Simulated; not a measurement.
# La2GeMgO6, r2SCAN: a self-consistent calculation at fixed positions

Program: an electronic-structure code (development build), plane waves with its own PAW datasets. The cell is strained, with displaced atoms. It was generated, and needn't be a real material.

## Input

Lengths are in Å, energies in eV and positions fractional. Keys for the starting density, mixing and convergence are left out.

```yaml
crystal:
  lattice:
    - [2.591047, 1.504816, 4.320094]
    - [-2.784291, 1.586922, 4.410564]
    - [-0.025517, -3.178295, 4.396329]
  atoms:
    - { symbol: La, position: [0.753134, 0.749838, 0.754029] }
    - { symbol: Ge, position: [0.499672, 0.503608, 0.50421] }
    - { symbol: Mg, position: [0.996902, 0.986133, 0.004862] }
    - { symbol: O, position: [0.696268, 0.250519, 0.789604] }
    - { symbol: O, position: [0.78068, 0.675111, 0.265404] }
    - { symbol: O, position: [0.252807, 0.783202, 0.695024] }
    - { symbol: O, position: [0.206741, 0.321726, 0.73866] }
    - { symbol: O, position: [0.732791, 0.211757, 0.317285] }
    - { symbol: O, position: [0.326299, 0.745854, 0.202165] }
    - { symbol: La, position: [0.245012, 0.248829, 0.247034] }
kpoints:
  mp_grid: { grid: [4, 4, 4], shift: [0.5, 0.5, 0.0] }
magnetization:
  spin_polarized: false
scf:
  occupations: { method: fermi_dirac, width: 0.0616 }
  lower_state_search: "off"
hamiltonian:
  pseudopotentials: { kind: paw }
  xc: r2scan
basis:
  ecutwfc: 500
```

## Result

- Free energy: -22184.9590 eV per cell, -2218.4959 eV per atom (its zero depends on the PAW datasets)
- Energy extrapolated to zero smearing: -22184.9590 eV per cell
- Valence electrons: 82
- k-points at the start of the run: 32
- Spin: not polarised

Electrons near each atom are the smooth valence density's integral over a sphere (radii in Å: La 1.40, Ge 1.40, Mg 1.40, O 0.95). The spheres may overlap, only waves up to 11 Å⁻¹ are summed, and the values aren't ionic charges.

| Atom | Electrons |
|---|---|
| La 1 | 8.23 |
| Ge 2 | 15.53 |
| Mg 3 | 10.06 |
| O 4 | 5.84 |
| O 5 | 5.91 |
| O 6 | 5.85 |
| O 7 | 5.84 |
| O 8 | 5.82 |
| O 9 | 5.85 |
| La 10 | 8.18 |

Long-wave Fourier components of the smooth valence density, as its integral over the cell times exp(-iG·r), in electrons:

| h k l | d, Å | Re | Im |
|---|---|---|---|
| 0 1 0 | 4.484 | -5.60 | 0.94 |
| 0 0 1 | 4.463 | -4.78 | 0.31 |
| 1 1 1 | 4.373 | -7.55 | 1.06 |
| 1 0 0 | 4.300 | -5.11 | 0.53 |
| 0 1 1 | 3.836 | 16.4 | 0.48 |
| 1 1 0 | 3.808 | 16.5 | 0.05 |
| 1 0 1 | 3.797 | 16.6 | 0.41 |
| 0 1 -1 | 2.753 | 14.1 | 1.23 |
| 1 2 1 | 2.725 | 15.4 | -0.29 |
| 1 1 2 | 2.712 | 14.9 | 0.06 |
| 1 -1 0 | 2.686 | 12.6 | 0.35 |
| 1 0 -1 | 2.680 | 12.7 | -1.06 |
| 2 1 1 | 2.628 | 14.6 | 1.01 |
| 1 2 0 | 2.335 | 9.04 | 2.00 |

This state isn't known to be the ground state.
